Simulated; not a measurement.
# Sn2Nb2Rh2, r2SCAN: a self-consistent calculation at fixed positions

Program: an electronic-structure code (development build), plane waves with its own PAW datasets. The cell is strained, with displaced atoms. It was generated, and needn't be a real material.

## Input

Lengths are in Å, energies in eV and positions fractional. Keys for the starting density, mixing and convergence are left out.

```yaml
crystal:
  lattice:
    - [-3.139611, -0.001461, 3.128688]
    - [3.21009, -0.012967, 3.199168]
    - [-0.011506, 6.400585, -0.014428]
  atoms:
    - { symbol: Sn, position: [0.994863, 0.519129, 0.236496] }
    - { symbol: Sn, position: [0.509535, 0.014768, 0.743463] }
    - { symbol: Nb, position: [0.972209, 0.992658, 0.986102] }
    - { symbol: Nb, position: [0.493768, 0.502886, 0.506511] }
    - { symbol: Rh, position: [0.994236, 0.005881, 0.504886] }
    - { symbol: Rh, position: [0.503775, 0.502604, 0.017169] }
kpoints:
  mp_grid: { grid: [4, 4, 3], shift: [0.5, 0.0, 0.0] }
magnetization:
  spin_polarized: false
scf:
  occupations: { method: fermi_dirac }
  lower_state_search: "off"
hamiltonian:
  pseudopotentials: { kind: paw }
  xc: r2scan
basis:
  ecutwfc: 500
```

## Result

- Free energy: -34032.7031 eV per cell, -5672.1172 eV per atom (its zero depends on the PAW datasets)
- Energy extrapolated to zero smearing: -34032.5918 eV per cell
- Valence electrons: 88
- k-points at the start of the run: 24
- Spin: not polarised

Electrons near each atom are the smooth valence density's integral over a sphere (radii in Å: Sn 1.40, Nb 1.40, Rh 1.40). The spheres may overlap, only waves up to 11 Å⁻¹ are summed, and the values aren't ionic charges.

| Atom | Electrons |
|---|---|
| Sn 1 | 12.65 |
| Sn 2 | 12.71 |
| Nb 3 | 11.16 |
| Nb 4 | 11.10 |
| Rh 5 | 16.15 |
| Rh 6 | 16.20 |

Long-wave Fourier components of the smooth valence density, as the integral over the cell of the density times exp(-iG·r), in electrons:

| h k l | d, Å | Re | Im |
|---|---|---|---|
| 0 0 1 | 6.401 | 0.42 | 0.26 |
| 0 1 0 | 4.532 | 0.04 | 0.62 |
| 1 0 0 | 4.432 | -0.14 | 3.08 |
| 0 1 -1 | 3.709 | -11.8 | -20.1 |
| 0 1 1 | 3.689 | -7.67 | 22.1 |
| 1 0 -1 | 3.645 | -7.07 | 18.3 |
| 1 0 1 | 3.643 | -7.84 | -15.1 |
| 0 0 2 | 3.200 | 19.3 | -4.65 |
| 1 -1 0 | 3.174 | 19.4 | 0.46 |
| 1 1 0 | 3.163 | 19.3 | 3.33 |
| 1 -1 1 | 2.848 | -1.50 | -0.55 |
| 1 1 -1 | 2.841 | 0.13 | 0.80 |
| 1 -1 -1 | 2.840 | 0.67 | -0.38 |
| 1 1 1 | 2.831 | -1.26 | 0.91 |

This state isn't known to be the ground state.
